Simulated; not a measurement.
# CrCaF6, r2SCAN +U: a self-consistent calculation at fixed positions

Program: an electronic-structure code (development build), plane waves with its own PAW datasets. The cell is strained, with displaced atoms. It was generated, and needn't be a real material.

## Input

Lengths are in Å, energies in eV and positions fractional. Keys for the starting density, mixing and convergence are left out.

```yaml
crystal:
  lattice:
    - [2.718322, 4.669112, 0.050311]
    - [-2.830082, 4.733636, 0.08259]
    - [0.008715, -3.06641, 4.882412]
  atoms:
    - { symbol: Cr, position: [0.999023, 0.990461, 0.983461] }
    - { symbol: Ca, position: [0.490428, 0.480322, 0.478583] }
    - { symbol: F, position: [0.229482, 0.620888, 0.784851] }
    - { symbol: F, position: [0.905275, 0.240154, 0.77188] }
    - { symbol: F, position: [0.615051, 0.913089, 0.746514] }
    - { symbol: F, position: [0.791364, 0.379729, 0.232044] }
    - { symbol: F, position: [0.054328, 0.80315, 0.220928] }
    - { symbol: F, position: [0.368231, 0.066877, 0.215618] }
kpoints:
  mp_grid: { grid: [4, 4, 4], shift: [0.0, 0.5, 0.0] }
magnetization:
  spin_polarized: false
scf:
  occupations: { method: fermi_dirac, width: 0.0183 }
  lower_state_search: "off"
hamiltonian:
  pseudopotentials: { kind: paw }
  xc: r2scan
  hubbard:
    projectors: all-electron-ortho-atomic
    sites: [{ species: Cr, l: d, u: 6.91, j: 0.92 }]
basis:
  ecutwfc: 500
```

## Result

- Free energy: -10063.5616 eV per cell, -1257.9452 eV per atom (its zero depends on the PAW datasets)
- Energy extrapolated to zero smearing: -10063.5616 eV per cell
- Valence electrons: 66
- k-points at the start of the run: 32
- Spin: not polarised

Electrons near each atom are the smooth valence density's integral over a sphere (radii in Å: Cr 1.40, Ca 1.40, F 0.96). The spheres may overlap, only waves up to 11 Å⁻¹ are summed, and the values aren't ionic charges.

| Atom | Electrons |
|---|---|
| Cr 1 | 13.46 |
| Ca 2 | 8.32 |
| F 3 | 6.69 |
| F 4 | 6.68 |
| F 5 | 6.67 |
| F 6 | 6.68 |
| F 7 | 6.69 |
| F 8 | 6.69 |

Eigenvalues of the Hubbard occupation matrices (for one spin):

- Cr 1 3d: 0.12 0.14 0.31 0.37 0.97

Long-wave Fourier components of the smooth valence density, as its integral over the cell times exp(-iG·r), in electrons:

| h k l | d, Å | Re | Im |
|---|---|---|---|
| 0 0 1 | 4.925 | 9.30 | 0.24 |
| 0 1 0 | 4.620 | 8.34 | 0.14 |
| 1 0 0 | 4.510 | 8.36 | 0.48 |
| 1 1 -1 | 4.443 | 9.36 | -0.63 |
| 1 1 0 | 4.016 | 19.4 | -0.03 |
| 0 1 -1 | 3.997 | 19.4 | 1.27 |
| 1 0 -1 | 3.975 | 20.3 | -1.11 |
| 0 1 1 | 2.968 | 12.2 | 1.41 |
| 1 0 1 | 2.917 | 13.5 | -1.15 |
| 1 1 -2 | 2.866 | 13.1 | -2.59 |
| 1 -1 0 | 2.773 | -0.66 | -0.96 |
| 1 2 -1 | 2.755 | -2.30 | 2.49 |
| 2 1 -1 | 2.701 | 0.03 | -0.20 |
| 1 1 1 | 2.533 | 1.00 | -0.03 |

This state isn't known to be the ground state.
